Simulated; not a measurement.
# KBr, PBE: a self-consistent calculation at fixed positions

Program: an electronic-structure code (development build), plane waves with its own PAW datasets. The system is an isolated atom, molecule or cluster in a periodic box.

## Input

Lengths are in Å, energies in eV and positions fractional. Keys for the starting density, mixing and convergence are left out.

```yaml
crystal:
  lattice:
    - [11.251452, 0.0, 0.0]
    - [0.0, 9.562012, 0.0]
    - [0.0, 0.0, 12.53079]
  atoms:
    - { symbol: K, position: [0.572003, 0.398636, 0.156225] }
    - { symbol: Br, position: [0.741386, 0.409016, 0.902429] }
kpoints:
  mp_grid: { grid: [1, 1, 1], shift: [0.0, 0.0, 0.0] }
magnetization:
  spin_polarized: false
scf:
  occupations: { method: fermi_dirac, width: 0.147 }
  lower_state_search: "off"
hamiltonian:
  pseudopotentials: { kind: paw }
  xc: pbe
basis:
  ecutwfc: 420
```

## Result

- Free energy: -4322.0246 eV per cell, -2161.0123 eV per atom (its zero depends on the PAW datasets)
- Energy extrapolated to zero smearing: -4322.0128 eV per cell
- Valence electrons: 16
- k-points at the start of the run: 1
- Spin: not polarised

Electrons near each atom are the smooth valence density's integral over a sphere (radii in Å: K 1.40, Br 1.40). The spheres may overlap, only waves up to 11 Å⁻¹ are summed, and the values aren't ionic charges.

| Atom | Electrons |
|---|---|
| K 1 | 7.75 |
| Br 2 | 5.99 |

Long-wave Fourier components of the smooth valence density, as its integral over the cell times exp(-iG·r), in electrons:

| h k l | d, Å | Re | Im |
|---|---|---|---|
| 0 0 1 | 12.531 | 10.5 | -2.40 |
| 1 0 0 | 11.252 | -7.51 | 10.7 |
| 0 1 0 | 9.562 | -12.2 | -8.43 |
| 1 0 1 | 8.372 | -5.24 | 12.9 |
| 1 0 -1 | 8.372 | -3.09 | 2.03 |
| 0 1 1 | 7.602 | -9.66 | -3.56 |
| 0 1 -1 | 7.602 | -6.27 | -7.33 |
| 1 1 0 | 7.286 | 11.2 | -3.89 |
| 1 -1 0 | 7.286 | 0.28 | -12.3 |
| 1 1 1 | 6.299 | 10.9 | -7.23 |
| 1 1 -1 | 6.299 | 3.07 | 0.54 |
| 1 -1 1 | 6.299 | -2.93 | -12.5 |
| 1 -1 -1 | 6.299 | 1.72 | -3.51 |
| 0 0 2 | 6.265 | -0.56 | -1.00 |

This state isn't known to be the ground state.
